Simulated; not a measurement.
# Sb2Rb2Ta2, r2SCANh: a self-consistent calculation at fixed positions

Program: an electronic-structure code (development build), plane waves with its own PAW datasets. The cell is a known structure type with other elements put in, at an estimated volume. It was generated, and needn't be a real material.

## Input

Lengths are in Å, energies in eV and positions fractional. Keys for the starting density, mixing and convergence are left out.

```yaml
crystal:
  lattice:
    - [4.750258, 0.0, 0.0]
    - [0.0, 4.750258, 0.0]
    - [0.0, 0.0, 8.495443]
  atoms:
    - { symbol: Sb, position: [0.0, 0.5, 0.178] }
    - { symbol: Sb, position: [0.5, 0.0, 0.822] }
    - { symbol: Rb, position: [0.0, 0.5, 0.646] }
    - { symbol: Rb, position: [0.5, 0.0, 0.354] }
    - { symbol: Ta, position: [0.0, 0.0, 0.0] }
    - { symbol: Ta, position: [0.5, 0.5, 0.0] }
kpoints:
  mp_grid: { grid: [3, 3, 1], shift: [0, 0, 0] }
magnetization:
  spin_polarized: false
scf:
  occupations: { method: fermi_dirac }
hamiltonian:
  pseudopotentials: { kind: paw }
  xc: r2scanh
basis:
  ecutwfc: 500
```

## Result

The hybrid ran on the mesh above. Its free energy and density were then corrected to a 4×4×2 mesh, by adding the change that an r2SCAN run showed between the two meshes.

- Free energy: -39438.5871 eV per cell, -6573.0978 eV per atom (its zero depends on the PAW datasets)
- Valence electrons: 74
- k-points at the start of the run: 3
- Spin: not polarised

Electrons near each atom are the smooth valence density's integral over a sphere (radii in Å: Sb 1.40, Rb 1.40, Ta 1.40). The spheres may overlap, only waves up to 11 Å⁻¹ are summed, and the values aren't ionic charges.

| Atom | Electrons |
|---|---|
| Sb 1 | 13.34 |
| Sb 2 | 13.34 |
| Rb 3 | 7.49 |
| Rb 4 | 7.49 |
| Ta 5 | 11.01 |
| Ta 6 | 11.01 |

Long-wave Fourier components of the smooth valence density, as its integral over the cell times exp(-iG·r), in electrons:

| h k l | d, Å | Re | Im |
|---|---|---|---|
| 0 0 1 | 8.495 | 26.3 | 0.00 |
| 0 0 2 | 4.248 | 0.68 | 0.00 |
| 0 1 1 | 4.146 | 0.00 | 11.0 |
| 0 1 -1 | 4.146 | 0.00 | -11.0 |
| 1 0 1 | 4.146 | 0.00 | -11.0 |
| 1 0 -1 | 4.146 | 0.00 | 11.0 |
| 1 1 0 | 3.359 | -14.4 | 0.00 |
| 1 -1 0 | 3.359 | -14.4 | 0.00 |
| 0 1 2 | 3.166 | 0.00 | 23.1 |
| 0 1 -2 | 3.166 | 0.00 | -23.1 |
| 1 0 2 | 3.166 | 0.00 | -23.1 |
| 1 0 -2 | 3.166 | 0.00 | 23.1 |
| 1 1 1 | 3.124 | 11.0 | 0.00 |
| 1 1 -1 | 3.124 | 11.0 | 0.00 |

This state isn't known to be the ground state.
